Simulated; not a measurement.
# Sn2Tl4Zr2S8, PBE: a self-consistent calculation at fixed positions

Program: an electronic-structure code (development build), plane waves with its own PAW datasets. The cell is a known structure type with other elements put in, then strained and with its atoms displaced. It was generated, and needn't be a real material.

## Input

Lengths are in Å, energies in eV and positions fractional. Keys for the starting density, mixing and convergence are left out.

```yaml
crystal:
  lattice:
    - [-0.05384, 8.170278, -0.035536]
    - [7.695367, -4.13579, 0.021364]
    - [2.188525, 0.013126, -6.385763]
  atoms:
    - { symbol: Sn, position: [0.625789, 0.970309, 0.741501] }
    - { symbol: Sn, position: [0.306782, 0.960795, 0.253976] }
    - { symbol: Tl, position: [0.600376, 0.469043, 0.761604] }
    - { symbol: Tl, position: [0.141668, 0.526242, 0.723499] }
    - { symbol: Tl, position: [0.369525, 0.47506, 0.24076] }
    - { symbol: Tl, position: [0.876304, 0.500955, 0.285512] }
    - { symbol: Zr, position: [0.112416, 0.038108, 0.756169] }
    - { symbol: Zr, position: [0.872257, 0.009226, 0.223112] }
    - { symbol: S, position: [0.190948, 0.177611, 0.989885] }
    - { symbol: S, position: [0.02371, 0.856751, 0.494012] }
    - { symbol: S, position: [0.784503, 0.822727, 0.984257] }
    - { symbol: S, position: [0.006483, 0.217194, 0.529163] }
    - { symbol: S, position: [0.46523, 0.190912, 0.538802] }
    - { symbol: S, position: [0.257128, 0.787586, 0.953505] }
    - { symbol: S, position: [0.536144, 0.79945, 0.431679] }
    - { symbol: S, position: [0.786049, 0.206486, 0.043417] }
kpoints:
  mp_grid: { grid: [3, 3, 3], shift: [0.5, 0.5, 0.5] }
magnetization:
  spin_polarized: false
scf:
  occupations: { method: fermi_dirac }
  lower_state_search: "off"
hamiltonian:
  pseudopotentials: { kind: paw }
  xc: pbe
basis:
  ecutwfc: 420
```

## Result

- Free energy: -73420.1675 eV per cell, -4588.7605 eV per atom (its zero depends on the PAW datasets)
- Energy extrapolated to zero smearing: -73420.1644 eV per cell
- Valence electrons: 152
- k-points at the start of the run: 14
- Spin: not polarised

Electrons near each atom are the smooth valence density's integral over a sphere (radii in Å: Sn 1.40, Tl 1.40, Zr 1.40, S 1.32). The spheres may overlap, only waves up to 11 Å⁻¹ are summed, and the values aren't ionic charges.

| Atom | Electrons |
|---|---|
| Sn 1 | 12.10 |
| Sn 2 | 12.14 |
| Tl 3 | 11.15 |
| Tl 4 | 11.19 |
| Tl 5 | 11.17 |
| Tl 6 | 11.15 |
| Zr 7 | 10.34 |
| Zr 8 | 10.25 |
| S 9 | 5.66 |
| S 10 | 5.47 |
| S 11 | 5.46 |
| S 12 | 5.42 |
| S 13 | 5.24 |
| S 14 | 5.25 |
| S 15 | 5.29 |
| S 16 | 5.43 |

Long-wave Fourier components of the smooth valence density, as its integral over the cell times exp(-iG·r), in electrons:

| h k l | d, Å | Re | Im |
|---|---|---|---|
| 0 1 0 | 7.255 | 14.7 | -0.66 |
| 1 -1 0 | 7.166 | 5.14 | 4.31 |
| 1 0 0 | 7.073 | 4.31 | -5.36 |
| 0 0 1 | 6.387 | -1.46 | 0.98 |
| 0 1 1 | 5.818 | 5.77 | 0.54 |
| 1 0 1 | 5.186 | -0.66 | -2.41 |
| 1 -1 -1 | 5.175 | 8.73 | 1.54 |
| 1 -1 1 | 4.443 | -1.11 | 3.98 |
| 1 0 -1 | 4.393 | 2.89 | 4.92 |
| 1 -2 0 | 4.190 | 4.55 | 10.8 |
| 0 1 -1 | 4.170 | 0.85 | -0.17 |
| 1 1 0 | 4.134 | 4.62 | -2.75 |
| 2 -1 0 | 4.085 | -7.36 | 0.26 |
| 1 -2 -1 | 4.054 | 6.64 | -6.34 |

This state isn't known to be the ground state.
